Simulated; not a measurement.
# Tb2Al4Ge4, r2SCAN: a self-consistent calculation at fixed positions

Program: an electronic-structure code (development build), plane waves with its own PAW datasets. The cell is strained, with displaced atoms. It was generated, and needn't be a real material.

## Input

Lengths are in Å, energies in eV and positions fractional. Keys for the starting density, mixing and convergence are left out.

```yaml
crystal:
  lattice:
    - [6.266927, 3.612996, -0.012971]
    - [-2.08985, 3.61451, -0.035497]
    - [0.017702, -0.054202, 6.641983]
  atoms:
    - { symbol: Tb, position: [0.979363, 0.986047, 0.997526] }
    - { symbol: Tb, position: [0.502492, 0.448035, 0.009927] }
    - { symbol: Al, position: [0.159733, 0.500281, 0.672686] }
    - { symbol: Al, position: [0.684587, 0.009419, 0.641064] }
    - { symbol: Al, position: [0.327435, 0.98109, 0.369623] }
    - { symbol: Al, position: [0.825718, 0.480952, 0.342504] }
    - { symbol: Ge, position: [0.175064, 0.482483, 0.280973] }
    - { symbol: Ge, position: [0.688851, 0.939297, 0.232266] }
    - { symbol: Ge, position: [0.335186, 0.981001, 0.707685] }
    - { symbol: Ge, position: [0.855102, 0.468656, 0.722093] }
kpoints:
  mp_grid: { grid: [3, 4, 3], shift: [0.0, 0.0, 0.0] }
magnetization:
  spin_polarized: false
scf:
  occupations: { method: methfessel_paxton, width: 0.2683 }
hamiltonian:
  pseudopotentials: { kind: paw }
  xc: r2scan
basis:
  ecutwfc: 500
```

## Result

- Free energy: -39278.9738 eV per cell, -3927.8974 eV per atom (its zero depends on the PAW datasets)
- Energy extrapolated to zero smearing: -39278.9789 eV per cell
- Valence electrons: 106
- k-points at the start of the run: 19
- Spin: not polarised

Electrons near each atom are the smooth valence density's integral over a sphere (radii in Å: Tb 1.40, Al 1.40, Ge 1.40). The spheres may overlap, only waves up to 11 Å⁻¹ are summed, and the values aren't ionic charges.

| Atom | Electrons |
|---|---|
| Tb 1 | 16.91 |
| Tb 2 | 16.80 |
| Al 3 | 2.39 |
| Al 4 | 2.16 |
| Al 5 | 2.33 |
| Al 6 | 2.33 |
| Ge 7 | 13.33 |
| Ge 8 | 13.42 |
| Ge 9 | 13.43 |
| Ge 10 | 13.50 |

Long-wave Fourier components of the smooth valence density, as the integral over the cell of the density times exp(-iG·r), in electrons:

| h k l | d, Å | Re | Im |
|---|---|---|---|
| 1 0 0 | 7.234 | 2.54 | 2.19 |
| 0 0 1 | 6.641 | 21.8 | -0.93 |
| 1 0 -1 | 4.901 | -2.62 | 4.68 |
| 1 0 1 | 4.883 | 0.18 | 8.38 |
| 0 1 0 | 4.175 | 0.09 | -1.28 |
| 1 -1 0 | 3.618 | 5.07 | 1.49 |
| 2 0 0 | 3.617 | 1.85 | 6.73 |
| 1 1 0 | 3.614 | 1.38 | 4.05 |
| 0 1 -1 | 3.562 | -0.79 | -3.78 |
| 0 1 1 | 3.508 | 5.99 | -0.85 |
| 0 0 2 | 3.321 | -14.3 | -8.25 |
| 1 1 -1 | 3.196 | -5.67 | 6.32 |
| 1 -1 1 | 3.194 | 59.5 | -11.4 |
| 2 0 -1 | 3.181 | 58.2 | -5.96 |

This state isn't known to be the ground state. Spin polarisation was switched off, and a magnetic state may lie much lower.
